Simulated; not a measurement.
# Al4Hg2Se8, a composed functional: a self-consistent calculation at fixed positions

Program: an electronic-structure code (development build), plane waves with its own PAW datasets. The cell is strained, with displaced atoms. It was generated, and needn't be a real material.

## Input

Lengths are in Å, energies in eV and positions fractional. Keys for the starting density, mixing and convergence are left out.

```yaml
crystal:
  lattice:
    - [-2.972518, 3.000768, 5.366061]
    - [5.868158, -0.097573, 0.010999]
    - [2.777371, 8.782608, -5.353013]
  atoms:
    - { symbol: Al, position: [0.103033, 0.26562, 0.60197] }
    - { symbol: Al, position: [0.624576, 0.262763, 0.121913] }
    - { symbol: Hg, position: [0.006999, 0.017375, 0.010498] }
    - { symbol: Hg, position: [0.551331, 0.080696, 0.50085] }
    - { symbol: Se, position: [0.345527, 0.420312, 0.047989] }
    - { symbol: Se, position: [0.820511, 0.404066, 0.566019] }
    - { symbol: Se, position: [0.146192, 0.132791, 0.428158] }
    - { symbol: Se, position: [0.683079, 0.083147, 0.949771] }
    - { symbol: Se, position: [0.06506, 0.835827, 0.762791] }
    - { symbol: Se, position: [0.615346, 0.883634, 0.316021] }
    - { symbol: Se, position: [0.483629, 0.604262, 0.67475] }
    - { symbol: Se, position: [0.923175, 0.600619, 0.240722] }
    - { symbol: Al, position: [0.290309, 0.489959, 0.237606] }
    - { symbol: Al, position: [0.736712, 0.449391, 0.766892] }
kpoints:
  mp_grid: { grid: [3, 4, 2], shift: [0.5, 0.5, 0.5] }
magnetization:
  spin_polarized: false
scf:
  occupations: { method: fermi_dirac }
  lower_state_search: "off"
hamiltonian:
  pseudopotentials: { kind: paw }
  xc: { exchange: { rpw86: 0.39, b88: 0.61 }, correlation: pbesol }
basis:
  ecutwfc: 420
```

## Result

- Free energy: -73923.6696 eV per cell, -5280.2621 eV per atom (its zero depends on the PAW datasets)
- Energy extrapolated to zero smearing: -73923.6693 eV per cell
- Valence electrons: 180
- k-points at the start of the run: 12
- Spin: not polarised

Electrons near each atom are the smooth valence density's integral over a sphere (radii in Å: Al 1.40, Hg 1.40, Se 1.40). The spheres may overlap, only waves up to 11 Å⁻¹ are summed, and the values aren't ionic charges.

| Atom | Electrons |
|---|---|
| Al 1 | 2.17 |
| Al 2 | 2.01 |
| Hg 3 | 18.63 |
| Hg 4 | 18.82 |
| Se 5 | 15.19 |
| Se 6 | 15.55 |
| Se 7 | 15.12 |
| Se 8 | 15.20 |
| Se 9 | 15.01 |
| Se 10 | 14.96 |
| Se 11 | 15.11 |
| Se 12 | 14.87 |
| Al 13 | 2.04 |
| Al 14 | 2.34 |

Long-wave Fourier components of the smooth valence density, as its integral over the cell times exp(-iG·r), in electrons:

| h k l | d, Å | Re | Im |
|---|---|---|---|
| 0 0 1 | 10.317 | -9.54 | -2.07 |
| 1 0 0 | 6.123 | 2.24 | 16.9 |
| 1 0 -1 | 5.368 | 14.7 | -5.50 |
| 1 0 1 | 5.169 | 19.7 | -10.5 |
| 1 -1 0 | 5.162 | 7.40 | 1.51 |
| 0 0 2 | 5.158 | 26.1 | -4.80 |
| 0 1 0 | 5.156 | 20.9 | -7.39 |
| 1 -1 -1 | 5.139 | 18.6 | 12.0 |
| 0 1 1 | 5.043 | 0.59 | 0.49 |
| 0 1 -1 | 4.276 | 7.83 | 6.63 |
| 1 -1 1 | 4.227 | 32.9 | 10.7 |
| 1 -1 -2 | 4.189 | 7.32 | 18.6 |
| 0 1 2 | 4.089 | 30.6 | -15.8 |
| 1 0 -2 | 4.032 | -6.99 | -4.66 |

This state isn't known to be the ground state.
